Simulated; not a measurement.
# Au4Eu2Si4, PBE: a self-consistent calculation at fixed positions

Program: an electronic-structure code (development build), plane waves with its own PAW datasets. The cell matches entry 1510396 of the Crystallography Open Database, at 0.995 times its volume per atom.

## Input

Lengths are in Å, energies in eV and positions fractional. Keys for the starting density, mixing and convergence are left out.

```yaml
crystal:
  lattice:
    - [-2.17218323, 2.17218323, 5.04613338]
    - [2.17218323, -2.17218323, 5.04613338]
    - [4.34436646, 4.34436646, -10.09226676]
  atoms:
    - { symbol: Au, position: [0.75, 0.25, 0.25] }
    - { symbol: Au, position: [0.75, 0.25, 0.75] }
    - { symbol: Au, position: [0.25, 0.75, 0.25] }
    - { symbol: Au, position: [0.25, 0.75, 0.75] }
    - { symbol: Eu, position: [0.0, 0.0, 0.0], spin: 7.0 }
    - { symbol: Eu, position: [0.0, 0.0, 0.5], spin: -7.0 }
    - { symbol: Si, position: [0.39, 0.39, 0.0] }
    - { symbol: Si, position: [0.39, 0.39, 0.5] }
    - { symbol: Si, position: [0.61, 0.61, 0.0] }
    - { symbol: Si, position: [0.61, 0.61, 0.5] }
kpoints:
  mp_grid: { grid: [5, 5, 3], shift: [0.5, 0.5, 0.5] }
magnetization:
  spin_polarized: true
scf:
  occupations: { method: fermi_dirac }
hamiltonian:
  pseudopotentials: { kind: paw }
  xc: pbe
basis:
  ecutwfc: 420
```

## Result

- Free energy: -72679.1835 eV per cell, -7267.9184 eV per atom (its zero depends on the PAW datasets)
- Energy extrapolated to zero smearing: -72679.0665 eV per cell
- Valence electrons: 126
- k-points at the start of the run: 24
- Spin: collinear
- Total spin moment of the cell: about 0.0 μB

Electrons near each atom are the smooth valence density's integral over a sphere (radii in Å: Au 1.40, Eu 1.40, Si 1.40). The spheres may overlap, only waves up to 11 Å⁻¹ are summed, and the values aren't ionic charges. The spin moments are the program's own, from other spheres that don't overlap.

| Atom | Electrons | Spin moment, μB |
|---|---|---|
| Au 1 | 17.98 | 0.00 |
| Au 2 | 17.98 | 0.00 |
| Au 3 | 17.98 | 0.00 |
| Au 4 | 17.98 | 0.00 |
| Eu 5 | 14.78 | 6.66 |
| Eu 6 | 14.78 | -6.66 |
| Si 7 | 3.59 | 0.00 |
| Si 8 | 3.59 | 0.00 |
| Si 9 | 3.59 | 0.00 |
| Si 10 | 3.59 | 0.00 |

Long-wave Fourier components of the smooth valence density, as its integral over the cell times exp(-iG·r), in electrons:

| h k l | d, Å | Re | Im |
|---|---|---|---|
| 1 1 -2 | 5.046 | -34.3 | 0.00 |
| 0 1 0 | 3.990 | 17.8 | 0.00 |
| 0 1 -2 | 3.990 | 17.8 | 0.00 |
| 1 0 0 | 3.990 | 17.8 | 0.00 |
| 1 0 -2 | 3.990 | 17.8 | 0.00 |
| 0 0 2 | 3.072 | -23.5 | 0.00 |
| 1 -1 0 | 3.072 | -23.5 | 0.00 |
| 1 2 -4 | 2.660 | 18.4 | 0.00 |
| 1 2 -2 | 2.660 | 18.4 | 0.00 |
| 2 1 -4 | 2.660 | 18.4 | 0.00 |
| 2 1 -2 | 2.660 | 18.4 | 0.00 |
| 0 2 -2 | 2.624 | 58.5 | 0.00 |
| 1 1 0 | 2.624 | 58.5 | 0.00 |
| 1 1 -4 | 2.624 | 58.5 | 0.00 |

This state isn't known to be the ground state.
